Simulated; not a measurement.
# Bi2V2O8, a composed functional: a self-consistent calculation at fixed positions

Program: an electronic-structure code (development build), plane waves with its own PAW datasets. The cell is strained, with displaced atoms. It was generated, and needn't be a real material.

## Input

Lengths are in Å, energies in eV and positions fractional. Keys for the starting density, mixing and convergence are left out.

```yaml
crystal:
  lattice:
    - [-0.052121, 5.021545, 0.024034]
    - [2.595951, 2.52951, 5.883541]
    - [2.565044, 2.474065, -5.845784]
  atoms:
    - { symbol: Bi, position: [0.243953, 0.643327, 0.366903] }
    - { symbol: Bi, position: [0.758872, 0.351158, 0.635355] }
    - { symbol: V, position: [0.25586, 0.117786, 0.861715] }
    - { symbol: V, position: [0.758021, 0.866555, 0.123781] }
    - { symbol: O, position: [0.35385, 0.361918, 0.949945] }
    - { symbol: O, position: [0.130619, 0.069574, 0.643898] }
    - { symbol: O, position: [0.644361, 0.644325, 0.057695] }
    - { symbol: O, position: [0.862692, 0.931545, 0.346746] }
    - { symbol: O, position: [0.123317, 0.699738, 0.808183] }
    - { symbol: O, position: [0.377285, 0.182814, 0.285039] }
    - { symbol: O, position: [0.878803, 0.29164, 0.186181] }
    - { symbol: O, position: [0.612134, 0.812274, 0.716509] }
kpoints:
  mp_grid: { grid: [5, 4, 4], shift: [0.0, 0.0, 0.0] }
magnetization:
  spin_polarized: false
scf:
  occupations: { method: tetrahedron }
  lower_state_search: "off"
hamiltonian:
  pseudopotentials: { kind: paw }
  xc: { exchange: r2scan, correlation: pbe }
basis:
  ecutwfc: 500
```

## Result

- Free energy: -35205.3916 eV per cell, -2933.7826 eV per atom (its zero depends on the PAW datasets)
- Valence electrons: 104
- k-points at the start of the run: 42
- Spin: not polarised

Electrons near each atom are the smooth valence density's integral over a sphere (radii in Å: Bi 1.40, V 1.40, O 0.95). The spheres may overlap, only waves up to 11 Å⁻¹ are summed, and the values aren't ionic charges.

| Atom | Electrons |
|---|---|
| Bi 1 | 12.50 |
| Bi 2 | 12.54 |
| V 3 | 14.52 |
| V 4 | 14.84 |
| O 5 | 5.75 |
| O 6 | 5.82 |
| O 7 | 5.78 |
| O 8 | 5.82 |
| O 9 | 5.77 |
| O 10 | 5.73 |
| O 11 | 5.72 |
| O 12 | 5.77 |

Long-wave Fourier components of the smooth valence density, as its integral over the cell times exp(-iG·r), in electrons:

| h k l | d, Å | Re | Im |
|---|---|---|---|
| 0 1 -1 | 5.864 | -6.95 | 0.48 |
| 0 1 0 | 4.773 | 5.39 | 0.53 |
| 0 0 1 | 4.754 | 5.03 | 0.35 |
| 1 1 0 | 4.632 | -2.03 | -0.21 |
| 1 0 1 | 4.600 | 1.58 | 0.45 |
| 1 0 0 | 3.642 | 1.31 | -0.21 |
| 1 1 1 | 3.591 | 0.25 | 0.58 |
| 0 2 -1 | 3.136 | -5.45 | 0.26 |
| 0 1 -2 | 3.120 | -5.41 | 0.39 |
| 1 2 -1 | 3.099 | -14.2 | -0.48 |
| 1 1 -1 | 3.098 | -32.9 | 0.40 |
| 1 -1 1 | 3.089 | 30.7 | -1.53 |
| 1 2 0 | 3.077 | -34.0 | -2.01 |
| 1 -1 2 | 3.071 | 13.9 | -0.35 |

This state isn't known to be the ground state.
